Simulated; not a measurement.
# Ti2Co4, a composed functional: a self-consistent calculation at fixed positions

Program: an electronic-structure code (development build), plane waves with its own PAW datasets. The cell is a known structure type with other elements put in, at an estimated volume. It was generated, and needn't be a real material.

## Input

Lengths are in Å, energies in eV and positions fractional. Keys for the starting density, mixing and convergence are left out.

```yaml
crystal:
  lattice:
    - [0.0, 3.282299, 3.282299]
    - [3.282299, 0.0, 3.282299]
    - [3.282299, 3.282299, 0.0]
  atoms:
    - { symbol: Ti, position: [0.0, 0.0, 0.0], spin: 1.0 }
    - { symbol: Ti, position: [0.25, 0.25, 0.25], spin: 1.0 }
    - { symbol: Co, position: [0.625, 0.625, 0.625], spin: 3.0 }
    - { symbol: Co, position: [0.125, 0.625, 0.625], spin: -3.0 }
    - { symbol: Co, position: [0.625, 0.625, 0.125], spin: -3.0 }
    - { symbol: Co, position: [0.625, 0.125, 0.625], spin: -3.0 }
kpoints:
  mp_grid: { grid: [5, 5, 5], shift: [0.0, 0.0, 0.0] }
magnetization:
  spin_polarized: true
scf:
  occupations: { method: fermi_dirac }
hamiltonian:
  pseudopotentials: { kind: paw }
  xc: { exchange: r2scan, correlation: pbe }
basis:
  ecutwfc: 500
```

## Result

- Free energy: -25533.3328 eV per cell, -4255.5555 eV per atom (its zero depends on the PAW datasets)
- Energy extrapolated to zero smearing: -25533.2400 eV per cell
- Valence electrons: 92
- k-points at the start of the run: 19
- Spin: collinear
- Total spin moment of the cell: about -3.8 μB

Electrons near each atom are the smooth valence density's integral over a sphere (radii in Å: Ti 1.40, Co 1.39). The spheres may overlap, only waves up to 11 Å⁻¹ are summed, and the values aren't ionic charges. The spin moments are the program's own, from other spheres that don't overlap.

| Atom | Electrons | Spin moment, μB |
|---|---|---|
| Ti 1 | 11.03 | 0.65 |
| Ti 2 | 11.03 | 0.65 |
| Co 3 | 17.32 | -1.46 |
| Co 4 | 17.32 | -1.46 |
| Co 5 | 17.32 | -1.46 |
| Co 6 | 17.32 | -1.46 |

Long-wave Fourier components of the smooth valence density, as its integral over the cell times exp(-iG·r), in electrons:

| h k l | d, Å | Re | Im |
|---|---|---|---|
| 0 0 1 | 3.790 | -11.2 | 11.2 |
| 0 1 0 | 3.790 | -11.2 | 11.2 |
| 1 0 0 | 3.790 | -11.2 | 11.2 |
| 1 1 1 | 3.790 | -11.2 | -11.2 |
| 0 1 -1 | 2.321 | 11.4 | 0.00 |
| 1 0 -1 | 2.321 | 11.4 | 0.00 |
| 1 1 2 | 2.321 | 11.4 | 0.00 |
| 1 2 1 | 2.321 | 11.4 | 0.00 |
| 1 -1 0 | 2.321 | 11.4 | 0.00 |
| 2 1 1 | 2.321 | 11.4 | 0.00 |
| 0 1 2 | 1.979 | 18.1 | 18.1 |
| 0 2 1 | 1.979 | 18.1 | 18.1 |
| 1 0 2 | 1.979 | 18.1 | 18.1 |
| 1 1 -1 | 1.979 | 18.1 | -18.1 |

This state isn't known to be the ground state.
